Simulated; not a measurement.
# As2, a composed functional: a self-consistent calculation at fixed positions

Program: an electronic-structure code (development build), plane waves with its own PAW datasets. The system is an isolated atom, molecule or cluster in a periodic box.

## Input

Lengths are in Å, energies in eV and positions fractional. Keys for the starting density, mixing and convergence are left out.

```yaml
crystal:
  lattice:
    - [12.530917, 0.0, 0.0]
    - [0.0, 11.611433, 0.0]
    - [0.0, 0.0, 9.470302]
  atoms:
    - { symbol: As, position: [0.333304, 0.391777, 0.880244] }
    - { symbol: As, position: [0.503297, 0.447694, 0.898972] }
kpoints:
  mp_grid: { grid: [1, 1, 1], shift: [0.0, 0.0, 0.0] }
magnetization:
  spin_polarized: false
scf:
  occupations: { method: fermi_dirac }
  lower_state_search: "off"
hamiltonian:
  pseudopotentials: { kind: paw }
  xc:
    exchange: { pbe: { weight: 1.0, kappa: 0.857, mu: 0.1333 } }
    correlation: pbe
basis:
  ecutwfc: 420
```

## Result

- Free energy: -9622.3122 eV per cell, -4811.1561 eV per atom (its zero depends on the PAW datasets)
- Energy extrapolated to zero smearing: -9622.3122 eV per cell
- Valence electrons: 30
- k-points at the start of the run: 1
- Spin: not polarised

Electrons near each atom are the smooth valence density's integral over a sphere (radii in Å: As 1.40). The spheres may overlap, only waves up to 11 Å⁻¹ are summed, and the values aren't ionic charges.

| Atom | Electrons |
|---|---|
| As 1 | 13.82 |
| As 2 | 13.82 |

Long-wave Fourier components of the smooth valence density, as its integral over the cell times exp(-iG·r), in electrons:

| h k l | d, Å | Re | Im |
|---|---|---|---|
| 1 0 0 | 12.531 | -21.9 | -12.3 |
| 0 1 0 | 11.611 | -25.0 | -13.8 |
| 0 0 1 | 9.470 | 21.9 | 18.2 |
| 1 1 0 | 8.517 | 11.3 | 18.3 |
| 1 -1 0 | 8.517 | 26.4 | 0.24 |
| 1 0 1 | 7.555 | -8.20 | -21.5 |
| 1 0 -1 | 7.555 | -24.3 | 4.43 |
| 0 1 1 | 7.339 | -9.79 | -25.0 |
| 0 1 -1 | 7.339 | -26.9 | 5.16 |
| 1 1 1 | 6.333 | -2.72 | 19.2 |
| 1 1 -1 | 6.333 | 20.3 | 6.83 |
| 1 -1 1 | 6.333 | 18.8 | 15.9 |
| 1 -1 -1 | 6.333 | 19.9 | -16.3 |
| 2 0 0 | 6.266 | 6.77 | 11.2 |

This state isn't known to be the ground state.
